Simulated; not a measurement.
# Cl4Be2, PBE: a self-consistent calculation at fixed positions

Program: an electronic-structure code (development build), plane waves with its own PAW datasets. The cell is a crystal's, with a point defect. It was generated, and needn't be a real material.

## Input

Lengths are in Å, energies in eV and positions fractional. Keys for the starting density, mixing and convergence are left out.

```yaml
crystal:
  lattice:
    - [-0.009838, 0.018292, 5.254356]
    - [5.396104, -0.00663, -0.009947]
    - [2.69682, 4.91876, -2.614992]
  atoms:
    - { symbol: Cl, position: [0.104094, 0.089416, 0.229628] }
    - { symbol: Cl, position: [0.885435, 0.915787, 0.777526] }
    - { symbol: Cl, position: [0.379931, 0.324812, 0.768753] }
    - { symbol: Be, position: [0.606933, 0.691816, 0.21314] }
    - { symbol: Be, position: [0.253922, 0.996963, 0.008576] }
    - { symbol: Cl, position: [0.767372, 0.001052, 0.004877] }
kpoints:
  mp_grid: { grid: [4, 4, 4], shift: [0.0, 0.5, 0.0] }
magnetization:
  spin_polarized: false
scf:
  occupations: { method: fermi_dirac }
  lower_state_search: "off"
hamiltonian:
  pseudopotentials: { kind: paw }
  xc: pbe
basis:
  ecutwfc: 420
```

## Result

- Free energy: -4496.1978 eV per cell, -749.3663 eV per atom (its zero depends on the PAW datasets)
- Energy extrapolated to zero smearing: -4496.1118 eV per cell
- Valence electrons: 32
- k-points at the start of the run: 32
- Spin: not polarised

Electrons near each atom are the smooth valence density's integral over a sphere (radii in Å: Cl 1.28, Be 1.31). The spheres may overlap, only waves up to 11 Å⁻¹ are summed, and the values aren't ionic charges.

| Atom | Electrons |
|---|---|
| Cl 1 | 6.48 |
| Cl 2 | 6.48 |
| Cl 3 | 6.35 |
| Be 4 | 1.64 |
| Be 5 | 2.40 |
| Cl 6 | 6.97 |

Long-wave Fourier components of the smooth valence density, as its integral over the cell times exp(-iG·r), in electrons:

| h k l | d, Å | Re | Im |
|---|---|---|---|
| 0 0 1 | 4.931 | 9.01 | 4.02 |
| 0 1 0 | 4.739 | 12.5 | -3.71 |
| 0 1 1 | 4.729 | 7.57 | -2.42 |
| 1 0 0 | 4.651 | 3.73 | 1.01 |
| 1 0 -1 | 4.624 | 3.26 | 6.97 |
| 1 -1 -1 | 3.771 | 1.34 | -0.05 |
| 1 1 0 | 3.757 | 1.94 | 7.19 |
| 1 -1 0 | 3.005 | 10.6 | 2.59 |
| 1 1 1 | 2.993 | -9.60 | 2.22 |
| 1 -1 -2 | 2.986 | -10.0 | 2.48 |
| 1 1 -1 | 2.984 | 10.5 | 4.15 |
| 0 1 -1 | 2.811 | 4.02 | 1.52 |
| 0 1 2 | 2.804 | -0.26 | 2.18 |
| 1 0 1 | 2.796 | -0.97 | 0.59 |

This state isn't known to be the ground state.
